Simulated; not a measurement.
# Sb2Fe2Li2, PBE: a self-consistent calculation at fixed positions

Program: an electronic-structure code (development build), plane waves with its own PAW datasets. The cell is a known structure type with other elements put in, then strained and with its atoms displaced. It was generated, and needn't be a real material.

## Input

Lengths are in Å, energies in eV and positions fractional. Keys for the starting density, mixing and convergence are left out.

```yaml
crystal:
  lattice:
    - [3.934925, 0.14585, 0.154824]
    - [0.14585, 4.093008, -0.061923]
    - [0.259496, -0.103787, 6.779261]
  atoms:
    - { symbol: Sb, position: [0.296621, 0.279487, 0.2222] }
    - { symbol: Sb, position: [0.744977, 0.658838, 0.733912] }
    - { symbol: Fe, position: [0.717777, 0.205834, 0.023627] }
    - { symbol: Fe, position: [0.179177, 0.751462, 2.8e-05] }
    - { symbol: Li, position: [0.280101, 0.230281, 0.679327] }
    - { symbol: Li, position: [0.700739, 0.748801, 0.383901] }
kpoints:
  mp_grid: { grid: [5, 5, 3], shift: [0.0, 0.5, 0.5] }
magnetization:
  spin_polarized: false
scf:
  occupations: { method: fermi_dirac }
  lower_state_search: "off"
hamiltonian:
  pseudopotentials: { kind: paw }
  xc: pbe
basis:
  ecutwfc: 420
```

## Result

- Free energy: -22337.7525 eV per cell, -3722.9587 eV per atom (its zero depends on the PAW datasets)
- Energy extrapolated to zero smearing: -22337.6327 eV per cell
- Valence electrons: 68
- k-points at the start of the run: 38
- Spin: not polarised

Electrons near each atom are the smooth valence density's integral over a sphere (radii in Å: Sb 1.40, Fe 1.40, Li 1.40). The spheres may overlap, only waves up to 11 Å⁻¹ are summed, and the values aren't ionic charges.

| Atom | Electrons |
|---|---|
| Sb 1 | 13.62 |
| Sb 2 | 13.23 |
| Fe 3 | 16.06 |
| Fe 4 | 15.63 |
| Li 5 | 2.76 |
| Li 6 | 2.78 |

Long-wave Fourier components of the smooth valence density, as its integral over the cell times exp(-iG·r), in electrons:

| h k l | d, Å | Re | Im |
|---|---|---|---|
| 0 0 1 | 6.761 | 27.5 | -1.44 |
| 0 1 0 | 4.083 | -4.03 | -1.07 |
| 1 0 0 | 3.918 | -1.52 | 1.42 |
| 0 1 -1 | 3.550 | 20.5 | 1.24 |
| 1 0 1 | 3.513 | -11.5 | 0.53 |
| 0 1 1 | 3.442 | -12.9 | -6.40 |
| 0 0 2 | 3.380 | 4.10 | -8.50 |
| 1 0 -1 | 3.279 | 16.6 | -5.15 |
| 1 1 0 | 2.938 | 1.79 | 8.68 |
| 1 1 1 | 2.729 | 29.3 | 9.60 |
| 1 -1 0 | 2.727 | -2.00 | -9.07 |
| 1 0 2 | 2.666 | 4.29 | 2.30 |
| 1 1 -1 | 2.662 | 11.9 | 12.3 |
| 0 1 -2 | 2.649 | 15.6 | 2.58 |

This state isn't known to be the ground state.
